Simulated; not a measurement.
# F16Sc4Li4, r2SCAN: a self-consistent calculation at fixed positions

Program: an electronic-structure code (development build), plane waves with its own PAW datasets. The cell is strained, with displaced atoms. It was generated, and needn't be a real material.

## Input

Lengths are in Å, energies in eV and positions fractional. Keys for the starting density, mixing and convergence are left out.

```yaml
crystal:
  lattice:
    - [-2.515988, 2.606125, 5.140658]
    - [4.959072, -0.156248, 0.041201]
    - [2.203493, 7.425992, -5.101165]
  atoms:
    - { symbol: F, position: [0.102046, 0.333901, 0.015384] }
    - { symbol: F, position: [0.613912, 0.346244, 0.519113] }
    - { symbol: F, position: [0.205948, 0.963836, 0.627261] }
    - { symbol: F, position: [0.716226, 0.976939, 0.119273] }
    - { symbol: F, position: [0.27747, 0.746519, 0.19303] }
    - { symbol: F, position: [0.776615, 0.75389, 0.690884] }
    - { symbol: F, position: [0.419903, 0.622522, 0.836428] }
    - { symbol: F, position: [0.915159, 0.617891, 0.331469] }
    - { symbol: F, position: [0.404373, 0.668124, 0.489024] }
    - { symbol: F, position: [0.894275, 0.6607, 0.984598] }
    - { symbol: F, position: [0.28697, 0.03243, 0.880021] }
    - { symbol: F, position: [0.790986, 0.03941, 0.372735] }
    - { symbol: F, position: [0.229631, 0.253364, 0.307213] }
    - { symbol: F, position: [0.719661, 0.241319, 0.806107] }
    - { symbol: F, position: [0.080416, 0.38099, 0.665502] }
    - { symbol: F, position: [0.582106, 0.378162, 0.167039] }
    - { symbol: Sc, position: [0.062104, 0.6355, 0.810525] }
    - { symbol: Sc, position: [0.558983, 0.622077, 0.310707] }
    - { symbol: Sc, position: [0.434893, 0.363183, 0.689092] }
    - { symbol: Sc, position: [0.939395, 0.376722, 0.185507] }
    - { symbol: Li, position: [0.311939, 0.130752, 0.058683] }
    - { symbol: Li, position: [0.807661, 0.121144, 0.561614] }
    - { symbol: Li, position: [0.19095, 0.886833, 0.439022] }
    - { symbol: Li, position: [0.689139, 0.872782, 0.939439] }
kpoints:
  mp_grid: { grid: [3, 4, 2], shift: [0.5, 0.5, 0.0] }
magnetization:
  spin_polarized: false
scf:
  occupations: { method: fermi_dirac }
  lower_state_search: "off"
hamiltonian:
  pseudopotentials: { kind: paw }
  xc: r2scan
basis:
  ecutwfc: 500
```

## Result

- Free energy: -22385.8716 eV per cell, -932.7447 eV per atom (its zero depends on the PAW datasets)
- Energy extrapolated to zero smearing: -22385.8716 eV per cell
- Valence electrons: 168
- k-points at the start of the run: 12
- Spin: not polarised

Electrons near each atom are the smooth valence density's integral over a sphere (radii in Å: F 0.96, Sc 1.40, Li 1.40). The spheres may overlap, only waves up to 11 Å⁻¹ are summed, and the values aren't ionic charges.

| Atom | Electrons |
|---|---|
| F 1 | 6.77 |
| F 2 | 6.77 |
| F 3 | 6.80 |
| F 4 | 6.79 |
| F 5 | 6.77 |
| F 6 | 6.77 |
| F 7 | 6.78 |
| F 8 | 6.78 |
| F 9 | 6.77 |
| F 10 | 6.78 |
| F 11 | 6.80 |
| F 12 | 6.78 |
| F 13 | 6.78 |
| F 14 | 6.77 |
| F 15 | 6.78 |
| F 16 | 6.79 |
| Sc 17 | 9.70 |
| Sc 18 | 9.69 |
| Sc 19 | 9.68 |
| Sc 20 | 9.76 |
| Li 21 | 3.93 |
| Li 22 | 3.83 |
| Li 23 | 3.65 |
| Li 24 | 3.99 |

Long-wave Fourier components of the smooth valence density, as its integral over the cell times exp(-iG·r), in electrons:

| h k l | d, Å | Re | Im |
|---|---|---|---|
| 0 0 1 | 8.978 | 0.69 | 0.34 |
| 1 0 0 | 5.687 | 0.08 | 0.64 |
| 1 0 -1 | 5.151 | 0.03 | -0.53 |
| 1 0 1 | 4.520 | 22.4 | -0.36 |
| 0 1 0 | 4.492 | -22.3 | -0.52 |
| 0 0 2 | 4.489 | -22.5 | -1.05 |
| 1 -1 0 | 4.436 | 0.01 | -0.49 |
| 1 -1 -1 | 4.434 | -22.8 | 0.14 |
| 0 1 1 | 4.255 | -0.33 | 1.23 |
| 0 1 -1 | 3.815 | 1.24 | -1.62 |
| 1 0 -2 | 3.799 | -0.39 | 1.43 |
| 1 -1 1 | 3.637 | 0.95 | 0.24 |
| 1 -1 -2 | 3.634 | 0.08 | 0.20 |
| 0 1 2 | 3.416 | -1.00 | 0.80 |

This state isn't known to be the ground state.
